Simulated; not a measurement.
# HoIn3, PBE: a self-consistent calculation at fixed positions

Program: an electronic-structure code (development build), plane waves with its own PAW datasets. The cell is a known structure type with other elements put in, then strained and with its atoms displaced. It was generated, and needn't be a real material.

## Input

Lengths are in Å, energies in eV and positions fractional. Keys for the starting density, mixing and convergence are left out.

```yaml
crystal:
  lattice:
    - [4.787907, -0.019458, 0.008229]
    - [-0.019458, 4.465514, -0.041645]
    - [0.008229, -0.041645, 4.609336]
  atoms:
    - { symbol: Ho, position: [0.013276, 0.998695, 0.982771], spin: 4.0 }
    - { symbol: In, position: [0.000381, 0.501663, 0.48324] }
    - { symbol: In, position: [0.492953, 0.967488, 0.571378] }
    - { symbol: In, position: [0.532442, 0.504102, 0.978069] }
kpoints:
  mp_grid: { grid: [4, 4, 4], shift: [0.0, 0.5, 0.5] }
magnetization:
  spin_polarized: true
scf:
  occupations: { method: fermi_dirac }
hamiltonian:
  pseudopotentials: { kind: paw }
  xc: pbe
basis:
  ecutwfc: 420
```

## Result

- Free energy: -28114.0753 eV per cell, -7028.5188 eV per atom (its zero depends on the PAW datasets)
- Energy extrapolated to zero smearing: -28113.9895 eV per cell
- Valence electrons: 60
- k-points at the start of the run: 32
- Spin: collinear
- Total spin moment of the cell: about 3.6 μB

Electrons near each atom are the smooth valence density's integral over a sphere (radii in Å: Ho 1.40, In 1.40). The spheres may overlap, only waves up to 11 Å⁻¹ are summed, and the values aren't ionic charges. The spin moments are the program's own, from other spheres that don't overlap.

| Atom | Electrons | Spin moment, μB |
|---|---|---|
| Ho 1 | 18.95 | 3.51 |
| In 2 | 11.50 | 0.00 |
| In 3 | 11.53 | 0.00 |
| In 4 | 11.52 | 0.00 |

Long-wave Fourier components of the smooth valence density, as its integral over the cell times exp(-iG·r), in electrons:

| h k l | d, Å | Re | Im |
|---|---|---|---|
| 1 0 0 | 4.788 | 7.14 | 0.15 |
| 0 0 1 | 4.609 | 7.73 | 6.52 |
| 0 1 0 | 4.465 | 6.60 | 2.49 |
| 1 0 1 | 3.326 | 5.57 | -3.15 |
| 1 0 -1 | 3.315 | 5.43 | 4.77 |
| 1 -1 0 | 3.279 | 6.05 | -1.53 |
| 1 1 0 | 3.252 | 6.11 | -4.79 |
| 0 1 -1 | 3.237 | 7.74 | -5.95 |
| 0 1 1 | 3.178 | 6.17 | 3.45 |
| 1 -1 1 | 2.692 | 31.6 | -3.18 |
| 1 1 -1 | 2.671 | 30.3 | -1.15 |
| 1 -1 -1 | 2.652 | 31.5 | -3.27 |
| 1 1 1 | 2.643 | 32.1 | -0.91 |
| 2 0 0 | 2.394 | 28.6 | -3.74 |

This state isn't known to be the ground state. An open f shell has many self-consistent states, and a run often ends in a higher one.
